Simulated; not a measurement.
# Mn2Sn2Sr2, a composed functional: a self-consistent calculation at fixed positions

Program: an electronic-structure code (development build), plane waves with its own PAW datasets. The cell is strained, with displaced atoms. It was generated, and needn't be a real material.

## Input

Lengths are in Å, energies in eV and positions fractional. Keys for the starting density, mixing and convergence are left out.

```yaml
crystal:
  lattice:
    - [4.723152, -0.01916, 0.015001]
    - [-0.01916, 4.637597, 0.025574]
    - [0.024931, 0.042503, 8.169465]
  atoms:
    - { symbol: Mn, position: [0.004902, 0.996959, 0.993993] }
    - { symbol: Mn, position: [0.4948, 0.474473, 0.999642] }
    - { symbol: Sn, position: [0.025238, 0.508251, 0.657532] }
    - { symbol: Sn, position: [0.494023, 0.986516, 0.333553] }
    - { symbol: Sr, position: [0.99091, 0.4898, 0.197456] }
    - { symbol: Sr, position: [0.501007, 0.014045, 0.802619] }
kpoints:
  mp_grid: { grid: [4, 4, 3], shift: [0.0, 0.5, 0.5] }
magnetization:
  spin_polarized: false
scf:
  occupations: { method: gaussian, width: 0.0131 }
  lower_state_search: "off"
hamiltonian:
  pseudopotentials: { kind: paw }
  xc: { exchange: { pbe: 0.62, rpbe: 0.38 }, correlation: pbe }
basis:
  ecutwfc: 420
```

## Result

- Free energy: -26942.5395 eV per cell, -4490.4233 eV per atom (its zero depends on the PAW datasets)
- Energy extrapolated to zero smearing: -26942.5382 eV per cell
- Valence electrons: 78
- k-points at the start of the run: 24
- Spin: not polarised

Electrons near each atom are the smooth valence density's integral over a sphere (radii in Å: Mn 1.40, Sn 1.40, Sr 1.40). The spheres may overlap, only waves up to 11 Å⁻¹ are summed, and the values aren't ionic charges.

| Atom | Electrons |
|---|---|
| Mn 1 | 14.12 |
| Mn 2 | 14.13 |
| Sn 3 | 12.03 |
| Sn 4 | 12.04 |
| Sr 5 | 8.20 |
| Sr 6 | 8.22 |

Long-wave Fourier components of the smooth valence density, as its integral over the cell times exp(-iG·r), in electrons:

| h k l | d, Å | Re | Im |
|---|---|---|---|
| 0 0 1 | 8.169 | 20.7 | 0.19 |
| 1 0 0 | 4.723 | -0.14 | -2.51 |
| 0 1 0 | 4.637 | 0.13 | -1.36 |
| 1 0 1 | 4.100 | 0.89 | 6.19 |
| 0 0 2 | 4.085 | 5.33 | 0.47 |
| 1 0 -1 | 4.078 | -1.76 | -5.35 |
| 0 1 1 | 4.052 | 1.07 | -7.74 |
| 0 1 -1 | 4.014 | 0.20 | 2.26 |
| 1 -1 0 | 3.323 | -5.89 | -0.98 |
| 1 1 0 | 3.295 | -5.64 | 2.60 |
| 1 0 2 | 3.099 | 0.09 | -20.1 |
| 0 1 2 | 3.082 | -0.85 | 19.9 |
| 1 -1 -1 | 3.081 | 26.5 | -3.38 |
| 1 0 -2 | 3.080 | 1.60 | 19.5 |

This state isn't known to be the ground state.
